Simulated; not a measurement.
# YRh2Ge2, a composed functional: a self-consistent calculation at fixed positions

Program: an electronic-structure code (development build), plane waves with its own PAW datasets. The cell is a known structure type with other elements put in, at an estimated volume. It was generated, and needn't be a real material.

## Input

Lengths are in Å, energies in eV and positions fractional. Keys for the starting density, mixing and convergence are left out.

```yaml
crystal:
  lattice:
    - [0.0, 4.153358, 0.0]
    - [4.153358, 0.0, 0.0]
    - [2.076679, 2.076679, -5.17713]
  atoms:
    - { symbol: "Y", position: [0.0, 0.0, 0.0] }
    - { symbol: Rh, position: [0.75, 0.25, 0.5] }
    - { symbol: Rh, position: [0.25, 0.75, 0.5] }
    - { symbol: Ge, position: [0.375, 0.375, 0.25] }
    - { symbol: Ge, position: [0.625, 0.625, 0.75] }
kpoints:
  mp_grid: { grid: [3, 3, 2], shift: [0, 0, 0] }
magnetization:
  spin_polarized: false
scf:
  occupations: { method: cold, width: 0.2446 }
hamiltonian:
  pseudopotentials: { kind: paw }
  xc:
    exchange: hjs_pbesol
    correlation: pbesol
    exx: { coeff: 0.178, omega: 0.155 }
basis:
  ecutwfc: 420
```

## Result

The hybrid ran on the mesh above. Its free energy and density were then corrected to a 5×5×4 mesh, by adding the change that a PBEsol run showed between the two meshes.

- Free energy: -25042.7731 eV per cell, -5008.5546 eV per atom (its zero depends on the PAW datasets)
- Valence electrons: 73
- k-points at the start of the run: 8
- Spin: not polarised

Electrons near each atom are the smooth valence density's integral over a sphere (radii in Å: Y 1.40, Rh 1.40, Ge 1.40). The spheres may overlap, only waves up to 11 Å⁻¹ are summed, and the values aren't ionic charges.

| Atom | Electrons |
|---|---|
| Y 1 | 8.80 |
| Rh 2 | 16.52 |
| Rh 3 | 16.52 |
| Ge 4 | 13.38 |
| Ge 5 | 13.38 |

Long-wave Fourier components of the smooth valence density, as its integral over the cell times exp(-iG·r), in electrons:

| h k l | d, Å | Re | Im |
|---|---|---|---|
| 0 0 1 | 5.177 | -20.7 | 0.00 |
| 0 1 0 | 3.855 | -8.81 | 0.00 |
| 0 1 1 | 3.855 | -8.81 | 0.00 |
| 1 0 0 | 3.855 | -8.81 | 0.00 |
| 1 0 1 | 3.855 | -8.81 | 0.00 |
| 1 1 1 | 2.937 | 2.98 | 0.00 |
| 1 -1 0 | 2.937 | 3.01 | 0.00 |
| 0 1 2 | 2.655 | 17.1 | 0.00 |
| 0 1 -1 | 2.655 | 17.1 | 0.00 |
| 1 0 2 | 2.655 | 17.1 | 0.00 |
| 1 0 -1 | 2.655 | 17.1 | 0.00 |
| 0 0 2 | 2.589 | 5.04 | 0.00 |
| 1 1 0 | 2.554 | 22.5 | 0.00 |
| 1 1 2 | 2.554 | 22.5 | 0.00 |

This state isn't known to be the ground state.
